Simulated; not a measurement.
# Cu4S4, LDA: a self-consistent calculation at fixed positions

Program: an electronic-structure code (development build), plane waves with its own PAW datasets. The cell is a known structure type with other elements put in, at an estimated volume. It was generated, and needn't be a real material.

## Input

Lengths are in Å, energies in eV and positions fractional. Keys for the starting density, mixing and convergence are left out.

```yaml
crystal:
  lattice:
    - [10.13256335, 0.0, 0.0]
    - [0.0, 3.6251658, 0.0]
    - [0.0, 0.0, 3.79702613]
  atoms:
    - { symbol: Cu, position: [0.122, 0.25, 0.0981], spin: 1, spin_axis: [0.81242, 0.00203, -0.58307] }
    - { symbol: Cu, position: [0.378, 0.75, 0.5981], spin: 1, spin_axis: [-0.91267, 0.34783, -0.2146] }
    - { symbol: Cu, position: [0.622, 0.25, 0.4019], spin: 1, spin_axis: [0.58656, 0.09699, -0.80408] }
    - { symbol: Cu, position: [0.878, 0.75, 0.9019], spin: 1, spin_axis: [0.36037, 0.17455, 0.91633] }
    - { symbol: S, position: [0.8507, 0.25, 0.479] }
    - { symbol: S, position: [0.6493, 0.75, 0.979] }
    - { symbol: S, position: [0.3507, 0.25, 0.021] }
    - { symbol: S, position: [0.1493, 0.75, 0.521] }
kpoints:
  mp_grid: { grid: [2, 5, 5], shift: [0.0, 0.0, 0.0] }
magnetization:
  noncollinear: true
  spin_orbit: false
scf:
  occupations: { method: fermi_dirac }
hamiltonian:
  pseudopotentials: { kind: paw }
  xc: lda
basis:
  ecutwfc: 420
```

## Result

- Free energy: -29698.8269 eV per cell, -3712.3534 eV per atom (its zero depends on the PAW datasets)
- Energy extrapolated to zero smearing: -29698.7223 eV per cell
- Valence electrons: 100
- k-points at the start of the run: 30
- Spin: spinor wavefunctions, with every site's spin moment under 0.01 μB

Electrons near each atom are the smooth valence density's integral over a sphere (radii in Å: Cu 1.40, S 1.32). The spheres may overlap, only waves up to 11 Å⁻¹ are summed, and the values aren't ionic charges.

| Atom | Electrons |
|---|---|
| Cu 1 | 18.37 |
| Cu 2 | 18.37 |
| Cu 3 | 18.37 |
| Cu 4 | 18.37 |
| S 5 | 5.16 |
| S 6 | 5.16 |
| S 7 | 5.16 |
| S 8 | 5.16 |

Long-wave Fourier components of the smooth valence density, as its integral over the cell times exp(-iG·r), in electrons:

| h k l | d, Å | Re | Im |
|---|---|---|---|
| 2 0 0 | 5.066 | -2.88 | 0.00 |
| 1 0 1 | 3.556 | 28.7 | 0.00 |
| 1 0 -1 | 3.556 | 28.7 | 0.00 |
| 2 0 1 | 3.038 | -32.5 | 0.00 |
| 2 0 -1 | 3.038 | 32.5 | 0.00 |
| 2 1 0 | 2.948 | -48.1 | 0.00 |
| 2 -1 0 | 2.948 | 48.1 | 0.00 |
| 0 1 1 | 2.622 | -32.5 | 0.00 |
| 0 1 -1 | 2.622 | 32.5 | 0.00 |
| 1 1 1 | 2.538 | -35.9 | 0.00 |
| 1 1 -1 | 2.538 | -35.9 | 0.00 |
| 1 -1 1 | 2.538 | 35.9 | 0.00 |
| 1 -1 -1 | 2.538 | 35.9 | 0.00 |
| 4 0 0 | 2.533 | -59.1 | 0.00 |

This state isn't known to be the ground state.
